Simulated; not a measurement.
# K6B2P4, PBE: a self-consistent calculation at fixed positions

Program: an electronic-structure code (development build), plane waves with its own PAW datasets. The cell is disordered. It was generated, and needn't be a real material.

## Input

Lengths are in Å, energies in eV and positions fractional. Keys for the starting density, mixing and convergence are left out.

```yaml
crystal:
  lattice:
    - [7.104945, -1.597843, 0.539874]
    - [-0.876005, 7.519228, -0.554629]
    - [0.120704, -0.180552, 6.797928]
  atoms:
    - { symbol: K, position: [0.556614, 0.37486, 0.052087] }
    - { symbol: K, position: [0.604625, 0.285419, 0.535639] }
    - { symbol: K, position: [0.251542, 0.867531, 0.720818] }
    - { symbol: K, position: [0.999669, 0.737734, 0.199201] }
    - { symbol: B, position: [0.861386, 0.666041, 0.606252] }
    - { symbol: B, position: [0.262823, 0.106988, 0.312354] }
    - { symbol: K, position: [0.981335, 0.216936, 0.124368] }
    - { symbol: K, position: [0.543107, 0.836043, 0.261772] }
    - { symbol: P, position: [0.627035, 0.749191, 0.809465] }
    - { symbol: P, position: [0.279824, 0.567121, 0.963571] }
    - { symbol: P, position: [0.934506, 0.189533, 0.681738] }
    - { symbol: P, position: [0.23894, 0.446095, 0.616969] }
kpoints:
  mp_grid: { grid: [3, 3, 3], shift: [0.0, 0.0, 0.0] }
magnetization:
  spin_polarized: false
scf:
  occupations: { method: fermi_dirac }
  lower_state_search: "off"
hamiltonian:
  pseudopotentials: { kind: paw }
  xc: pbe
basis:
  ecutwfc: 420
```

## Result

- Free energy: -12553.0426 eV per cell, -1046.0869 eV per atom (its zero depends on the PAW datasets)
- Energy extrapolated to zero smearing: -12552.8874 eV per cell
- Valence electrons: 80
- k-points at the start of the run: 14
- Spin: not polarised

Electrons near each atom are the smooth valence density's integral over a sphere (radii in Å: K 1.40, B 1.15, P 1.39). The spheres may overlap, only waves up to 11 Å⁻¹ are summed, and the values aren't ionic charges.

| Atom | Electrons |
|---|---|
| K 1 | 7.88 |
| K 2 | 7.91 |
| K 3 | 7.88 |
| K 4 | 7.89 |
| B 5 | 2.14 |
| B 6 | 2.13 |
| K 7 | 7.89 |
| K 8 | 7.86 |
| P 9 | 4.18 |
| P 10 | 4.36 |
| P 11 | 4.13 |
| P 12 | 4.17 |

Long-wave Fourier components of the smooth valence density, as the integral over the cell of the density times exp(-iG·r), in electrons:

| h k l | d, Å | Re | Im |
|---|---|---|---|
| 0 1 0 | 7.134 | -2.48 | 0.74 |
| 1 0 0 | 6.866 | -3.43 | -1.70 |
| 0 0 1 | 6.751 | 3.31 | -2.89 |
| 1 -1 0 | 6.033 | -2.31 | -1.25 |
| 0 1 -1 | 5.094 | -4.68 | 4.41 |
| 1 0 1 | 4.984 | 7.69 | -3.32 |
| 1 -1 1 | 4.797 | 5.29 | 3.15 |
| 0 1 1 | 4.733 | -4.19 | -0.43 |
| 1 0 -1 | 4.660 | -2.42 | 1.00 |
| 1 1 0 | 4.293 | 9.70 | -1.83 |
| 1 -1 -1 | 4.250 | 4.74 | 8.42 |
| 1 -2 0 | 3.700 | -6.10 | 6.71 |
| 1 1 -1 | 3.627 | 2.31 | -8.47 |
| 1 1 1 | 3.619 | 5.24 | 4.91 |

This state isn't known to be the ground state.
